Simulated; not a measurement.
# Mo2Al2B2, r2SCAN: a self-consistent calculation at fixed positions

Program: an electronic-structure code (development build), plane waves with its own PAW datasets. The cell is strained, with displaced atoms. It was generated, and needn't be a real material.

## Input

Lengths are in Å, energies in eV and positions fractional. Keys for the starting density, mixing and convergence are left out.

```yaml
crystal:
  lattice:
    - [3.288454, 0.085699, -0.017931]
    - [1.457661, -7.096677, -0.074105]
    - [0.017317, -0.028897, -3.118436]
  atoms:
    - { symbol: Mo, position: [0.082522, 0.814647, 0.751954] }
    - { symbol: Mo, position: [0.929542, 0.169448, 0.257784] }
    - { symbol: Al, position: [0.285448, 0.397279, 0.761709] }
    - { symbol: Al, position: [0.70502, 0.597679, 0.239758] }
    - { symbol: B, position: [0.465342, 0.065296, 0.749505] }
    - { symbol: B, position: [0.527917, 0.920646, 0.268956] }
kpoints:
  mp_grid: { grid: [6, 3, 6], shift: [0.0, 0.5, 0.5] }
magnetization:
  spin_polarized: false
scf:
  occupations: { method: gaussian, width: 0.0554 }
  lower_state_search: "off"
hamiltonian:
  pseudopotentials: { kind: paw }
  xc: r2scan
basis:
  ecutwfc: 500
```

## Result

- Free energy: -11331.6179 eV per cell, -1888.6030 eV per atom (its zero depends on the PAW datasets)
- Energy extrapolated to zero smearing: -11331.6166 eV per cell
- Valence electrons: 40
- k-points at the start of the run: 54
- Spin: not polarised

Electrons near each atom are the smooth valence density's integral over a sphere (radii in Å: Mo 1.40, Al 1.40, B 1.15). The spheres may overlap, only waves up to 11 Å⁻¹ are summed, and the values aren't ionic charges.

| Atom | Electrons |
|---|---|
| Mo 1 | 12.88 |
| Mo 2 | 12.85 |
| Al 3 | 2.38 |
| Al 4 | 2.44 |
| B 5 | 3.12 |
| B 6 | 3.14 |

Long-wave Fourier components of the smooth valence density, as the integral over the cell of the density times exp(-iG·r), in electrons:

| h k l | d, Å | Re | Im |
|---|---|---|---|
| 0 1 0 | 7.131 | 11.9 | 0.70 |
| 0 2 0 | 3.566 | -8.40 | -0.91 |
| 1 0 0 | 3.238 | 11.5 | -0.65 |
| 1 1 0 | 3.165 | 9.80 | -0.07 |
| 0 0 1 | 3.118 | -0.39 | 0.02 |
| 0 1 1 | 2.877 | -11.9 | -0.27 |
| 0 1 -1 | 2.837 | 11.1 | 0.90 |
| 1 -1 0 | 2.771 | -1.77 | 0.08 |
| 1 2 0 | 2.639 | -3.60 | -0.30 |
| 0 3 0 | 2.377 | -10.6 | -1.62 |
| 0 2 1 | 2.369 | -7.64 | -0.59 |
| 0 2 -1 | 2.325 | 7.46 | 0.95 |
| 1 0 1 | 2.254 | 5.08 | -0.33 |
| 1 1 1 | 2.239 | -6.57 | 0.13 |

This state isn't known to be the ground state.
